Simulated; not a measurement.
# S2KPt2, HSE06 with spin-orbit coupling: a self-consistent calculation at fixed positions

Program: an electronic-structure code (development build), plane waves with its own PAW datasets. The cell is a known structure type with other elements put in, then strained and with its atoms displaced. It was generated, and needn't be a real material.

## Input

Lengths are in Å, energies in eV and positions fractional. Keys for the starting density, mixing and convergence are left out.

```yaml
crystal:
  lattice:
    - [0.079706, 3.835631, 0.137667]
    - [3.878498, 0.079706, 0.051872]
    - [1.891333, 1.724731, -6.492842]
  atoms:
    - { symbol: S, position: [0.343989, 0.298864, 0.295696] }
    - { symbol: S, position: [0.68118, 0.647118, 0.744235] }
    - { symbol: K, position: [0.04727, 0.950556, 0.009011] }
    - { symbol: Pt, position: [0.797715, 0.242256, 0.515066] }
    - { symbol: Pt, position: [0.202071, 0.767692, 0.501555] }
kpoints:
  mp_grid: { grid: [3, 3, 2], shift: [0, 0, 0] }
magnetization:
  noncollinear: true
  spin_orbit: true
scf:
  occupations: { method: fermi_dirac }
hamiltonian:
  pseudopotentials: { kind: paw_fr }
  xc: hse06
basis:
  ecutwfc: 420
```

## Result

The hybrid ran on the mesh above. Its free energy and density were then corrected to a 5×5×3 mesh, by adding the change that a PBE run showed between the two meshes.

- Free energy: -28417.5666 eV per cell, -5683.5133 eV per atom (its zero depends on the PAW datasets)
- Valence electrons: 57
- k-points at the start of the run: 10
- Spin: spinor wavefunctions, with every site's spin moment under 0.01 μB

Electrons near each atom are the smooth valence density's integral over a sphere (radii in Å: S 1.32, K 1.40, Pt 1.40). The spheres may overlap, only waves up to 11 Å⁻¹ are summed, and the values aren't ionic charges.

| Atom | Electrons |
|---|---|
| S 1 | 5.71 |
| S 2 | 5.54 |
| K 3 | 7.87 |
| Pt 4 | 17.39 |
| Pt 5 | 17.50 |

Long-wave Fourier components of the smooth valence density, as its integral over the cell times exp(-iG·r), in electrons:

| h k l | d, Å | Re | Im |
|---|---|---|---|
| 0 0 1 | 6.574 | -26.0 | 1.46 |
| 1 0 0 | 3.745 | 9.93 | -1.46 |
| 0 1 0 | 3.742 | 4.55 | 1.27 |
| 0 1 1 | 3.693 | -0.84 | 1.30 |
| 1 0 1 | 3.606 | -8.18 | -0.54 |
| 0 0 2 | 3.287 | 23.0 | -1.57 |
| 1 0 -1 | 2.988 | 4.05 | -1.25 |
| 0 1 -1 | 2.939 | 6.40 | 3.05 |
| 0 1 2 | 2.868 | 7.92 | 0.66 |
| 1 0 2 | 2.787 | 14.9 | -3.68 |
| 1 1 1 | 2.779 | -10.6 | 1.27 |
| 1 -1 0 | 2.670 | -10.1 | -4.19 |
| 1 1 0 | 2.625 | 20.7 | -0.74 |
| 1 -1 -1 | 2.502 | 20.0 | -0.71 |

This state isn't known to be the ground state.
